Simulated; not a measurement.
# Se4Y8, PBE: a self-consistent calculation at fixed positions

Program: an electronic-structure code (development build), plane waves with its own PAW datasets. The cell is a known structure type with other elements put in, at an estimated volume. It was generated, and needn't be a real material.

## Input

Lengths are in Å, energies in eV and positions fractional. Keys for the starting density, mixing and convergence are left out.

```yaml
crystal:
  lattice:
    - [7.371711, 0.0, 0.0]
    - [0.0, 5.110984, 0.0]
    - [0.0, 0.0, 9.229403]
  atoms:
    - { symbol: Se, position: [0.24296, 0.25, 0.39987] }
    - { symbol: Se, position: [0.25704, 0.75, 0.89987] }
    - { symbol: Se, position: [0.74296, 0.25, 0.10013] }
    - { symbol: Se, position: [0.75704, 0.75, 0.60013] }
    - { symbol: "Y", position: [0.1474, 0.25, 0.08075] }
    - { symbol: "Y", position: [0.3526, 0.75, 0.58075] }
    - { symbol: "Y", position: [0.6474, 0.25, 0.41925] }
    - { symbol: "Y", position: [0.8526, 0.75, 0.91925] }
    - { symbol: "Y", position: [0.01605, 0.25, 0.67592] }
    - { symbol: "Y", position: [0.48395, 0.75, 0.17592] }
    - { symbol: "Y", position: [0.51605, 0.25, 0.82408] }
    - { symbol: "Y", position: [0.98395, 0.75, 0.32408] }
kpoints:
  mp_grid: { grid: [3, 4, 2], shift: [0.0, 0.0, 0.0] }
magnetization:
  spin_polarized: false
scf:
  occupations: { method: fermi_dirac, width: 0.1163 }
  lower_state_search: "off"
hamiltonian:
  pseudopotentials: { kind: paw }
  xc: pbe
basis:
  ecutwfc: 420
```

## Result

- Free energy: -52674.5950 eV per cell, -4389.5496 eV per atom (its zero depends on the PAW datasets)
- Energy extrapolated to zero smearing: -52674.2565 eV per cell
- Valence electrons: 152
- k-points at the start of the run: 12
- Spin: not polarised

Electrons near each atom are the smooth valence density's integral over a sphere (radii in Å: Se 1.40, Y 1.40). The spheres may overlap, only waves up to 11 Å⁻¹ are summed, and the values aren't ionic charges.

| Atom | Electrons |
|---|---|
| Se 1 | 14.97 |
| Se 2 | 14.97 |
| Se 3 | 14.97 |
| Se 4 | 14.97 |
| Y 5 | 8.86 |
| Y 6 | 8.86 |
| Y 7 | 8.86 |
| Y 8 | 8.86 |
| Y 9 | 8.81 |
| Y 10 | 8.81 |
| Y 11 | 8.81 |
| Y 12 | 8.81 |

Long-wave Fourier components of the smooth valence density, as its integral over the cell times exp(-iG·r), in electrons:

| h k l | d, Å | Re | Im |
|---|---|---|---|
| 1 0 1 | 5.760 | 0.76 | 0.00 |
| 1 0 -1 | 5.760 | 0.76 | 0.00 |
| 0 0 2 | 4.615 | 14.5 | 0.00 |
| 0 1 1 | 4.471 | -18.9 | 0.00 |
| 0 1 -1 | 4.471 | 18.9 | 0.00 |
| 1 0 2 | 3.912 | 27.0 | 0.00 |
| 1 0 -2 | 3.912 | -27.0 | 0.00 |
| 1 1 1 | 3.823 | 23.0 | 0.00 |
| 1 1 -1 | 3.823 | 23.0 | 0.00 |
| 1 -1 1 | 3.823 | -23.0 | 0.00 |
| 1 -1 -1 | 3.823 | -23.0 | 0.00 |
| 2 0 0 | 3.686 | -30.6 | 0.00 |
| 2 0 1 | 3.423 | -9.59 | 0.00 |
| 2 0 -1 | 3.423 | 9.59 | 0.00 |

This state isn't known to be the ground state.
